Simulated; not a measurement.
# Cl4Fe2, RPBE with spin-orbit coupling: a self-consistent calculation at fixed positions

Program: an electronic-structure code (development build), plane waves with its own PAW datasets. The cell is a known structure type with other elements put in, at an estimated volume. It was generated, and needn't be a real material.

## Input

Lengths are in Å, energies in eV and positions fractional. Keys for the starting density, mixing and convergence are left out.

```yaml
crystal:
  lattice:
    - [3.447541, 1.660859, 0.0]
    - [3.473471, -3.321718, -5.780817]
    - [0.02593, 1.660859, -5.780817]
  atoms:
    - { symbol: Cl, position: [0.125, 0.625, 0.125] }
    - { symbol: Cl, position: [0.625, 0.125, 0.625] }
    - { symbol: Cl, position: [0.375, 0.875, 0.375] }
    - { symbol: Cl, position: [0.875, 0.375, 0.875] }
    - { symbol: Fe, position: [0.0, 0.0, 0.0], spin: 4, spin_axis: [0.00431, 0.27613, -0.96111] }
    - { symbol: Fe, position: [0.5, 0.5, 0.5], spin: 4, spin_axis: [0.00431, 0.27613, -0.96111] }
kpoints:
  mp_grid: { grid: [5, 3, 4], shift: [0.0, 0.5, 0.5] }
magnetization:
  noncollinear: true
  spin_orbit: true
scf:
  occupations: { method: fermi_dirac }
hamiltonian:
  pseudopotentials: { kind: paw_fr }
  xc: rpbe
basis:
  ecutwfc: 420
```

## Result

- Free energy: -13307.9032 eV per cell, -2217.9839 eV per atom (its zero depends on the PAW datasets)
- Energy extrapolated to zero smearing: -13307.8191 eV per cell
- Valence electrons: 60
- k-points at the start of the run: 30
- Spin: spinor wavefunctions
- Total spin moment of the cell: about (4.4, 0.2, -6.6) μB

Electrons near each atom are the smooth valence density's integral over a sphere (radii in Å: Cl 1.28, Fe 1.40). The spheres may overlap, only waves up to 11 Å⁻¹ are summed, and the values aren't ionic charges. The spin moments are the program's own, under a smooth weight round each atom that overlaps its neighbours', so an atom can show some of a neighbour's spin and they needn't add up to the total.

| Atom | Electrons | Spin moment (x, y, z), μB |
|---|---|---|
| Cl 1 | 6.27 | 0.10, 0.00, -0.16 |
| Cl 2 | 6.27 | 0.10, 0.00, -0.16 |
| Cl 3 | 6.27 | 0.10, 0.00, -0.16 |
| Cl 4 | 6.27 | 0.10, 0.00, -0.16 |
| Fe 5 | 15.19 | 1.86, 0.07, -2.78 |
| Fe 6 | 15.19 | 1.86, 0.07, -2.78 |

Long-wave Fourier components of the smooth valence density, as the integral over the cell of the density times exp(-iG·r), in electrons:

| h k l | d, Å | Re | Im |
|---|---|---|---|
| 0 1 1 | 5.781 | 28.4 | 0.00 |
| 1 1 0 | 3.447 | 24.3 | 0.00 |
| 1 2 1 | 2.967 | 8.65 | 0.00 |
| 1 0 -1 | 2.955 | 36.2 | 0.00 |
| 1 0 1 | 2.898 | 22.0 | 0.00 |
| 0 2 0 | 2.898 | 22.0 | 0.00 |
| 0 1 -1 | 2.896 | 8.76 | 0.00 |
| 1 -1 0 | 2.896 | 8.76 | 0.00 |
| 0 2 2 | 2.890 | 8.92 | 0.00 |
| 0 3 1 | 2.366 | 28.5 | 0.00 |
| 1 1 2 | 2.366 | 28.5 | 0.00 |
| 1 -2 -1 | 2.361 | 19.3 | 0.00 |
| 0 0 2 | 2.361 | 19.3 | 0.00 |
| 1 3 2 | 2.220 | 18.3 | 0.00 |

This state isn't known to be the ground state.
